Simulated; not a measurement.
# Sr2F2Cl2, PBE: a self-consistent calculation at fixed positions

Program: an electronic-structure code (development build), plane waves with its own PAW datasets. The cell is strained, with displaced atoms. It was generated, and needn't be a real material.

## Input

Lengths are in Å, energies in eV and positions fractional. Keys for the starting density, mixing and convergence are left out.

```yaml
crystal:
  lattice:
    - [4.234242, 0.110933, -0.082624]
    - [0.110933, 4.297197, 0.05206]
    - [-0.139336, 0.087794, 7.235974]
  atoms:
    - { symbol: Sr, position: [0.251785, 0.243647, 0.202991] }
    - { symbol: Sr, position: [0.749145, 0.74763, 0.795113] }
    - { symbol: F, position: [0.760664, 0.249753, 1.2e-05] }
    - { symbol: F, position: [0.248987, 0.758672, 0.988967] }
    - { symbol: Cl, position: [0.253832, 0.263998, 0.641537] }
    - { symbol: Cl, position: [0.742414, 0.758948, 0.349233] }
kpoints:
  mp_grid: { grid: [4, 4, 3], shift: [0.0, 0.0, 0.5] }
magnetization:
  spin_polarized: false
scf:
  occupations: { method: fermi_dirac }
  lower_state_search: "off"
hamiltonian:
  pseudopotentials: { kind: paw }
  xc: pbe
basis:
  ecutwfc: 420
```

## Result

- Free energy: -10877.9390 eV per cell, -1812.9898 eV per atom (its zero depends on the PAW datasets)
- Energy extrapolated to zero smearing: -10877.9390 eV per cell
- Valence electrons: 48
- k-points at the start of the run: 26
- Spin: not polarised

Electrons near each atom are the smooth valence density's integral over a sphere (radii in Å: Sr 1.40, F 0.96, Cl 1.28). The spheres may overlap, only waves up to 11 Å⁻¹ are summed, and the values aren't ionic charges.

| Atom | Electrons |
|---|---|
| Sr 1 | 7.95 |
| Sr 2 | 7.95 |
| F 3 | 6.70 |
| F 4 | 6.70 |
| Cl 5 | 6.23 |
| Cl 6 | 6.23 |

Long-wave Fourier components of the smooth valence density, as its integral over the cell times exp(-iG·r), in electrons:

| h k l | d, Å | Re | Im |
|---|---|---|---|
| 0 0 1 | 7.230 | 10.7 | 0.29 |
| 0 1 0 | 4.292 | 0.36 | 0.01 |
| 1 0 0 | 4.228 | -0.02 | -0.02 |
| 0 1 1 | 3.733 | -3.69 | -0.69 |
| 1 0 -1 | 3.714 | 3.93 | 0.02 |
| 0 1 -1 | 3.650 | 4.60 | 0.91 |
| 0 0 2 | 3.615 | 0.34 | 0.59 |
| 1 0 1 | 3.588 | -2.61 | 0.27 |
| 1 1 0 | 3.094 | -5.76 | -0.43 |
| 1 -1 0 | 2.935 | 4.95 | 0.35 |
| 1 1 -1 | 2.856 | 12.6 | -1.42 |
| 1 1 1 | 2.834 | 11.9 | -0.43 |
| 1 0 -2 | 2.803 | 10.6 | -0.33 |
| 0 1 2 | 2.801 | -11.3 | -0.12 |

This state isn't known to be the ground state.
